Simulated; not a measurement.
# SiCaO4Li2, a composed functional: a self-consistent calculation at fixed positions

Program: an electronic-structure code (development build), plane waves with its own PAW datasets. The cell is strained, with displaced atoms. It was generated, and needn't be a real material.

## Input

Lengths are in Å, energies in eV and positions fractional. Keys for the starting density, mixing and convergence are left out.

```yaml
crystal:
  lattice:
    - [-2.551435, 2.605779, 3.240271]
    - [2.563697, -2.585097, 3.233719]
    - [2.500723, 2.534385, -3.224178]
  atoms:
    - { symbol: Si, position: [0.026112, 0.975362, 0.045851] }
    - { symbol: Ca, position: [0.531379, 0.466933, 0.024878] }
    - { symbol: O, position: [0.290187, 0.321548, 0.395376] }
    - { symbol: O, position: [0.710954, 0.063622, 0.061906] }
    - { symbol: O, position: [0.961708, 0.9593, 0.614017] }
    - { symbol: O, position: [0.032674, 0.667922, 0.973396] }
    - { symbol: Li, position: [0.775278, 0.255813, 0.546427] }
    - { symbol: Li, position: [0.22649, 0.736528, 0.501783] }
kpoints:
  mp_grid: { grid: [5, 5, 5], shift: [0.0, 0.5, 0.0] }
magnetization:
  spin_polarized: false
scf:
  occupations: { method: methfessel_paxton, width: 0.1576 }
  lower_state_search: "off"
hamiltonian:
  pseudopotentials: { kind: paw }
  xc: { exchange: r2scan, correlation: pbesol }
basis:
  ecutwfc: 500
```

## Result

- Free energy: -5167.3520 eV per cell, -645.9190 eV per atom (its zero depends on the PAW datasets)
- Energy extrapolated to zero smearing: -5167.3520 eV per cell
- Valence electrons: 44
- k-points at the start of the run: 63
- Spin: not polarised

Electrons near each atom are the smooth valence density's integral over a sphere (radii in Å: Si 1.40, Ca 1.40, O 0.95, Li 1.40). The spheres may overlap, only waves up to 11 Å⁻¹ are summed, and the values aren't ionic charges.

| Atom | Electrons |
|---|---|
| Si 1 | 8.16 |
| Ca 2 | 8.47 |
| O 3 | 5.96 |
| O 4 | 5.87 |
| O 5 | 5.77 |
| O 6 | 6.11 |
| Li 7 | 4.03 |
| Li 8 | 3.49 |

Long-wave Fourier components of the smooth valence density, as the integral over the cell of the density times exp(-iG·r), in electrons:

| h k l | d, Å | Re | Im |
|---|---|---|---|
| 1 0 0 | 4.038 | 3.38 | 1.31 |
| 0 1 -1 | 4.013 | 0.07 | 1.13 |
| 0 1 0 | 3.996 | -0.16 | -2.08 |
| 1 0 -1 | 3.981 | -2.39 | 1.73 |
| 1 -1 0 | 3.643 | 6.92 | -1.69 |
| 0 0 1 | 3.572 | 5.49 | -1.60 |
| 1 1 -1 | 3.237 | 0.56 | 0.88 |
| 1 -1 1 | 2.570 | -1.14 | -3.47 |
| 1 -1 -1 | 2.532 | -4.84 | -2.09 |
| 2 0 -1 | 2.422 | 9.20 | -13.0 |
| 0 2 -1 | 2.418 | 7.23 | -8.70 |
| 1 1 0 | 2.407 | 8.03 | 12.0 |
| 1 1 -2 | 2.390 | 6.03 | 16.9 |
| 2 -1 0 | 2.179 | -5.83 | -5.35 |

This state isn't known to be the ground state.
